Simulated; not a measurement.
# Nb2C2Se2O3LaV, r2SCAN: a self-consistent calculation at fixed positions

Program: an electronic-structure code (development build), plane waves with its own PAW datasets. The cell is a stack of two films. It was generated, and needn't be a real material.

## Input

Lengths are in Å, energies in eV and positions fractional. Keys for the starting density, mixing and convergence are left out.

```yaml
crystal:
  lattice:
    - [4.248887, 0.0047, 0.031764]
    - [0.00399, 3.65631, -0.030033]
    - [0.077832, -0.086699, 10.467843]
  atoms:
    - { symbol: Nb, position: [0.775674, 0.393766, 0.195445], spin: 1.0 }
    - { symbol: Nb, position: [0.272472, 0.894986, 0.478136], spin: -1.0 }
    - { symbol: C, position: [0.507727, 0.911298, 0.065751] }
    - { symbol: C, position: [0.079596, 0.90643, 0.062048] }
    - { symbol: Se, position: [0.284734, 0.393033, 0.29338] }
    - { symbol: Se, position: [0.785986, 0.902409, 0.375525] }
    - { symbol: O, position: [0.760506, 0.084525, 0.87081] }
    - { symbol: O, position: [0.263287, 0.570651, 0.870105] }
    - { symbol: O, position: [0.258164, 0.089062, 0.682904] }
    - { symbol: La, position: [0.760284, 0.564869, 0.676542] }
    - { symbol: V, position: [0.262105, 0.087335, 0.870268], spin: 2.0 }
kpoints:
  mp_grid: { grid: [4, 5, 2], shift: [0.0, 0.5, 0.0] }
magnetization:
  spin_polarized: true
scf:
  occupations: { method: fermi_dirac }
hamiltonian:
  pseudopotentials: { kind: paw }
  xc: r2scan
basis:
  ecutwfc: 500
```

## Result

- Free energy: -31471.5675 eV per cell, -2861.0516 eV per atom (its zero depends on the PAW datasets)
- Energy extrapolated to zero smearing: -31471.4698 eV per cell
- Valence electrons: 108
- k-points at the start of the run: 22
- Spin: collinear
- Total spin moment of the cell: about -0.1 μB

Electrons near each atom are the smooth valence density's integral over a sphere (radii in Å: Nb 1.40, C 1.06, Se 1.40, O 0.95, La 1.40, V 1.40). The spheres may overlap, only waves up to 11 Å⁻¹ are summed, and the values aren't ionic charges. The spin moments are the program's own, from other spheres that don't overlap.

| Atom | Electrons | Spin moment, μB |
|---|---|---|
| Nb 1 | 11.49 | -0.05 |
| Nb 2 | 11.63 | -0.40 |
| C 3 | 3.33 | 0.03 |
| C 4 | 3.35 | 0.01 |
| Se 5 | 15.62 | 0.01 |
| Se 6 | 15.64 | 0.01 |
| O 7 | 5.58 | 0.04 |
| O 8 | 5.77 | -0.09 |
| O 9 | 5.69 | -0.03 |
| La 10 | 8.14 | -0.08 |
| V 11 | 13.14 | 0.72 |

Long-wave Fourier components of the smooth valence density, as its integral over the cell times exp(-iG·r), in electrons:

| h k l | d, Å | Re | Im |
|---|---|---|---|
| 0 0 1 | 10.466 | -6.20 | -10.1 |
| 0 0 2 | 5.233 | -14.5 | 24.5 |
| 1 0 0 | 4.248 | -0.80 | -10.3 |
| 1 0 1 | 3.957 | 9.13 | -2.93 |
| 1 0 -1 | 3.916 | -10.1 | -1.34 |
| 0 1 0 | 3.656 | 12.0 | -3.42 |
| 0 0 3 | 3.489 | 0.01 | 5.21 |
| 0 1 -1 | 3.469 | -2.21 | -20.4 |
| 0 1 1 | 3.434 | -3.77 | 0.43 |
| 1 0 2 | 3.323 | 9.50 | -3.25 |
| 1 0 -2 | 3.275 | -9.01 | -2.62 |
| 0 1 -2 | 3.021 | 19.3 | 2.28 |
| 0 1 2 | 2.974 | 17.6 | 29.0 |
| 1 1 0 | 2.774 | -6.13 | 1.69 |

This state isn't known to be the ground state.
